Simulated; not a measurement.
# USn3, PBE: a self-consistent calculation at fixed positions

Program: an electronic-structure code (development build), plane waves with its own PAW datasets. The cell matches entry 1540808 of the Crystallography Open Database, at 1.046 times its volume per atom.

## Input

Lengths are in Å, energies in eV and positions fractional. Keys for the starting density, mixing and convergence are left out.

```yaml
crystal:
  lattice:
    - [4.680081, 0.0, 0.0]
    - [0.0, 4.680081, 0.0]
    - [0.0, 0.0, 4.680081]
  atoms:
    - { symbol: U, position: [0.0, 0.0, 0.0] }
    - { symbol: Sn, position: [0.0, 0.5, 0.5] }
    - { symbol: Sn, position: [0.5, 0.0, 0.5] }
    - { symbol: Sn, position: [0.5, 0.5, 0.0] }
kpoints:
  mp_grid: { grid: [4, 4, 4], shift: [0.0, 0.0, 0.0] }
magnetization:
  spin_polarized: false
scf:
  occupations: { method: fermi_dirac }
  lower_state_search: "off"
hamiltonian:
  pseudopotentials: { kind: paw }
  xc: pbe
basis:
  ecutwfc: 420
```

## Result

- Free energy: -32163.6797 eV per cell, -8040.9199 eV per atom (its zero depends on the PAW datasets)
- Energy extrapolated to zero smearing: -32163.5530 eV per cell
- Valence electrons: 56
- k-points at the start of the run: 10
- Spin: not polarised

Electrons near each atom are the smooth valence density's integral over a sphere (radii in Å: U 1.40, Sn 1.40). The spheres may overlap, only waves up to 11 Å⁻¹ are summed, and the values aren't ionic charges.

| Atom | Electrons |
|---|---|
| U 1 | 10.86 |
| Sn 2 | 12.26 |
| Sn 3 | 12.26 |
| Sn 4 | 12.26 |

Long-wave Fourier components of the smooth valence density, as the integral over the cell of the density times exp(-iG·r), in electrons:

| h k l | d, Å | Re | Im |
|---|---|---|---|
| 0 0 1 | 4.680 | -1.64 | 0.00 |
| 0 1 0 | 4.680 | -1.64 | 0.00 |
| 1 0 0 | 4.680 | -1.64 | 0.00 |
| 0 1 1 | 3.309 | -2.59 | 0.00 |
| 0 1 -1 | 3.309 | -2.59 | 0.00 |
| 1 0 1 | 3.309 | -2.59 | 0.00 |
| 1 0 -1 | 3.309 | -2.59 | 0.00 |
| 1 1 0 | 3.309 | -2.59 | 0.00 |
| 1 -1 0 | 3.309 | -2.59 | 0.00 |
| 1 1 1 | 2.702 | 26.6 | 0.00 |
| 1 1 -1 | 2.702 | 26.6 | 0.00 |
| 1 -1 1 | 2.702 | 26.6 | 0.00 |
| 1 -1 -1 | 2.702 | 26.6 | 0.00 |
| 0 0 2 | 2.340 | 22.2 | 0.00 |

This state isn't known to be the ground state.
